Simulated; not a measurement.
# Au2Pb2Tb2Sn2Nb2Rh2, r2SCAN: a self-consistent calculation at fixed positions

Program: an electronic-structure code (development build), plane waves with its own PAW datasets. The cell is a stack of two films. It was generated, and needn't be a real material.

## Input

Lengths are in Å, energies in eV and positions fractional. Keys for the starting density, mixing and convergence are left out.

```yaml
crystal:
  lattice:
    - [4.516592, -0.083433, 0.116206]
    - [2.330551, -4.013408, 0.088188]
    - [0.40468, -0.120979, 16.452839]
  atoms:
    - { symbol: Au, position: [0.128201, 0.02936, 0.116065] }
    - { symbol: Au, position: [0.409017, 0.371571, 0.40458] }
    - { symbol: Pb, position: [0.783031, 0.719738, 0.069574] }
    - { symbol: Pb, position: [0.032995, 0.023198, 0.340836] }
    - { symbol: Tb, position: [0.384943, 0.385837, 0.20601] }
    - { symbol: Tb, position: [0.715351, 0.718087, 0.457274] }
    - { symbol: Sn, position: [0.925173, 0.17392, 0.739962] }
    - { symbol: Sn, position: [0.258296, 0.418388, 0.946782] }
    - { symbol: Nb, position: [0.601658, 0.780164, 0.671404] }
    - { symbol: Nb, position: [0.013402, 0.042359, 0.882676] }
    - { symbol: Rh, position: [0.990756, 0.029152, 0.581048] }
    - { symbol: Rh, position: [0.338337, 0.408665, 0.801476] }
kpoints:
  mp_grid: { grid: [5, 5, 2], shift: [0.5, 0.0, 0.5] }
magnetization:
  spin_polarized: false
scf:
  occupations: { method: gaussian, width: 0.0816 }
  lower_state_search: standard
hamiltonian:
  pseudopotentials: { kind: paw }
  xc: r2scan
basis:
  ecutwfc: 500
```

## Result

- Free energy: -104103.1935 eV per cell, -8675.2661 eV per atom (its zero depends on the PAW datasets)
- Energy extrapolated to zero smearing: -104103.1702 eV per cell
- Valence electrons: 192
- k-points at the start of the run: 25
- Spin: not polarised

Electrons near each atom are the smooth valence density's integral over a sphere (radii in Å: Au 1.40, Pb 1.40, Tb 1.40, Sn 1.40, Nb 1.40, Rh 1.40). The spheres may overlap, only waves up to 11 Å⁻¹ are summed, and the values aren't ionic charges.

| Atom | Electrons |
|---|---|
| Au 1 | 18.05 |
| Au 2 | 18.14 |
| Pb 3 | 12.24 |
| Pb 4 | 12.25 |
| Tb 5 | 16.75 |
| Tb 6 | 16.87 |
| Sn 7 | 12.84 |
| Sn 8 | 12.63 |
| Nb 9 | 11.02 |
| Nb 10 | 11.36 |
| Rh 11 | 16.03 |
| Rh 12 | 16.41 |

Long-wave Fourier components of the smooth valence density, as its integral over the cell times exp(-iG·r), in electrons:

| h k l | d, Å | Re | Im |
|---|---|---|---|
| 0 0 1 | 16.436 | -3.20 | -1.19 |
| 0 0 2 | 8.218 | -0.90 | 4.80 |
| 0 0 3 | 5.479 | -14.6 | -30.2 |
| 0 0 4 | 4.109 | -22.5 | 12.4 |
| 1 1 0 | 3.984 | 17.4 | 12.7 |
| 0 1 0 | 3.969 | 6.41 | -17.6 |
| 1 1 1 | 3.918 | 3.27 | 9.31 |
| 0 1 1 | 3.870 | -3.38 | -5.30 |
| 1 0 0 | 3.862 | 11.9 | -17.6 |
| 0 1 -1 | 3.847 | -8.23 | -13.8 |
| 1 1 -1 | 3.827 | -11.3 | 1.45 |
| 1 0 1 | 3.790 | -0.10 | -13.3 |
| 1 0 -1 | 3.730 | 17.9 | -33.5 |
| 1 1 2 | 3.659 | -47.5 | -5.58 |

This state isn't known to be the ground state.
